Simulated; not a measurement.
# Th2Mg4, r2SCAN: a self-consistent calculation at fixed positions

Program: an electronic-structure code (development build), plane waves with its own PAW datasets. The cell is disordered. It was generated, and needn't be a real material.

## Input

Lengths are in Å, energies in eV and positions fractional. Keys for the starting density, mixing and convergence are left out.

```yaml
crystal:
  lattice:
    - [4.975379, -0.238556, 0.977371]
    - [0.292737, 5.763771, 0.982055]
    - [-1.382369, 0.158147, 5.33383]
  atoms:
    - { symbol: Th, position: [0.275229, 0.594598, 0.130644] }
    - { symbol: Th, position: [0.470757, 0.194455, 0.777725] }
    - { symbol: Mg, position: [0.498408, 0.723959, 0.617394] }
    - { symbol: Mg, position: [0.773084, 0.875282, 0.217462] }
    - { symbol: Mg, position: [0.984294, 0.911658, 0.672564] }
    - { symbol: Mg, position: [0.946529, 0.469115, 0.585051] }
kpoints:
  mp_grid: { grid: [4, 3, 4], shift: [0.0, 0.5, 0.5] }
magnetization:
  spin_polarized: false
scf:
  occupations: { method: fermi_dirac }
  lower_state_search: "off"
hamiltonian:
  pseudopotentials: { kind: paw }
  xc: r2scan
basis:
  ecutwfc: 500
```

## Result

- Free energy: -34190.3472 eV per cell, -5698.3912 eV per atom (its zero depends on the PAW datasets)
- Energy extrapolated to zero smearing: -34190.2663 eV per cell
- Valence electrons: 64
- k-points at the start of the run: 24
- Spin: not polarised

Electrons near each atom are the smooth valence density's integral over a sphere (radii in Å: Th 1.40, Mg 1.40). The spheres may overlap, only waves up to 11 Å⁻¹ are summed, and the values aren't ionic charges.

| Atom | Electrons |
|---|---|
| Th 1 | 8.55 |
| Th 2 | 8.59 |
| Mg 3 | 9.27 |
| Mg 4 | 9.09 |
| Mg 5 | 9.16 |
| Mg 6 | 9.14 |

Long-wave Fourier components of the smooth valence density, as its integral over the cell times exp(-iG·r), in electrons:

| h k l | d, Å | Re | Im |
|---|---|---|---|
| 0 1 0 | 5.754 | -0.47 | 14.8 |
| 0 0 1 | 5.412 | -9.36 | 11.7 |
| 1 0 0 | 5.061 | 0.46 | 3.01 |
| 0 1 1 | 4.354 | 8.63 | -2.31 |
| 1 1 0 | 3.892 | -2.85 | 8.46 |
| 1 0 -1 | 3.829 | -8.21 | -4.38 |
| 1 -1 0 | 3.715 | 3.51 | 7.45 |
| 0 1 -1 | 3.629 | -1.47 | -4.57 |
| 1 0 1 | 3.577 | -2.50 | -4.75 |
| 1 -1 -1 | 3.333 | -7.98 | 2.13 |
| 1 1 1 | 3.269 | 9.73 | 13.1 |
| 1 1 -1 | 3.060 | -4.71 | 6.81 |
| 0 2 0 | 2.877 | 1.75 | 8.32 |
| 1 -1 1 | 2.849 | 10.2 | -2.64 |

This state isn't known to be the ground state.
